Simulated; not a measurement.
# ZrTe4Ag2F2, HSE06: a self-consistent calculation at fixed positions

Program: an electronic-structure code (development build), plane waves with its own PAW datasets. The cell is a known structure type with other elements put in, then strained and with its atoms displaced. It was generated, and needn't be a real material.

## Input

Lengths are in Å, energies in eV and positions fractional. Keys for the starting density, mixing and convergence are left out.

```yaml
crystal:
  lattice:
    - [6.21504, -0.035343, 0.066447]
    - [3.148695, -6.986768, 0.033317]
    - [-0.066549, 8.0e-05, -5.994188]
  atoms:
    - { symbol: Zr, position: [0.987269, 0.013507, 0.998752] }
    - { symbol: Te, position: [0.121667, 0.234963, 0.234399] }
    - { symbol: Te, position: [0.843788, 0.794087, 0.242317] }
    - { symbol: Te, position: [0.361544, 0.775449, 0.737556] }
    - { symbol: Te, position: [0.629095, 0.216887, 0.780517] }
    - { symbol: Ag, position: [0.984458, 0.003143, 0.498387] }
    - { symbol: Ag, position: [0.477728, 0.014472, 0.013526] }
    - { symbol: F, position: [0.499266, 0.500522, 0.251278] }
    - { symbol: F, position: [0.007583, 0.497738, 0.735447] }
kpoints:
  mp_grid: { grid: [2, 2, 2], shift: [0, 0, 0] }
magnetization:
  spin_polarized: false
scf:
  occupations: { method: fermi_dirac }
hamiltonian:
  pseudopotentials: { kind: paw }
  xc: hse06
basis:
  ecutwfc: 420
```

## Result

The hybrid ran on the mesh above. Its free energy and density were then corrected to a 3×3×3 mesh, by adding the change that a PBE run showed between the two meshes.

- Free energy: -48922.1597 eV per cell, -5435.7955 eV per atom (its zero depends on the PAW datasets)
- Valence electrons: 128
- k-points at the start of the run: 8
- Spin: not polarised

Electrons near each atom are the smooth valence density's integral over a sphere (radii in Å: Zr 1.40, Te 1.40, Ag 1.40, F 0.96). The spheres may overlap, only waves up to 11 Å⁻¹ are summed, and the values aren't ionic charges.

| Atom | Electrons |
|---|---|
| Zr 1 | 10.38 |
| Te 2 | 14.13 |
| Te 3 | 14.13 |
| Te 4 | 13.99 |
| Te 5 | 14.22 |
| Ag 6 | 18.24 |
| Ag 7 | 18.35 |
| F 8 | 6.59 |
| F 9 | 6.59 |

Long-wave Fourier components of the smooth valence density, as its integral over the cell times exp(-iG·r), in electrons:

| h k l | d, Å | Re | Im |
|---|---|---|---|
| 0 1 0 | 6.969 | 41.4 | -3.25 |
| 0 0 1 | 5.993 | 12.5 | -1.77 |
| 1 1 0 | 5.700 | 8.83 | 1.28 |
| 1 0 0 | 5.651 | 8.79 | 1.07 |
| 0 1 1 | 4.544 | 9.05 | -7.14 |
| 0 1 -1 | 4.543 | 10.3 | -4.23 |
| 1 1 -1 | 4.172 | -20.8 | -17.2 |
| 1 0 -1 | 4.153 | -24.5 | 15.4 |
| 1 1 1 | 4.090 | -22.9 | 17.1 |
| 1 0 1 | 4.071 | -19.8 | -16.9 |
| 1 2 0 | 3.742 | 7.77 | 3.59 |
| 1 -1 0 | 3.700 | 7.64 | 3.73 |
| 0 2 0 | 3.484 | 7.71 | -1.52 |
| 1 2 -1 | 3.193 | -20.7 | -48.8 |

This state isn't known to be the ground state.
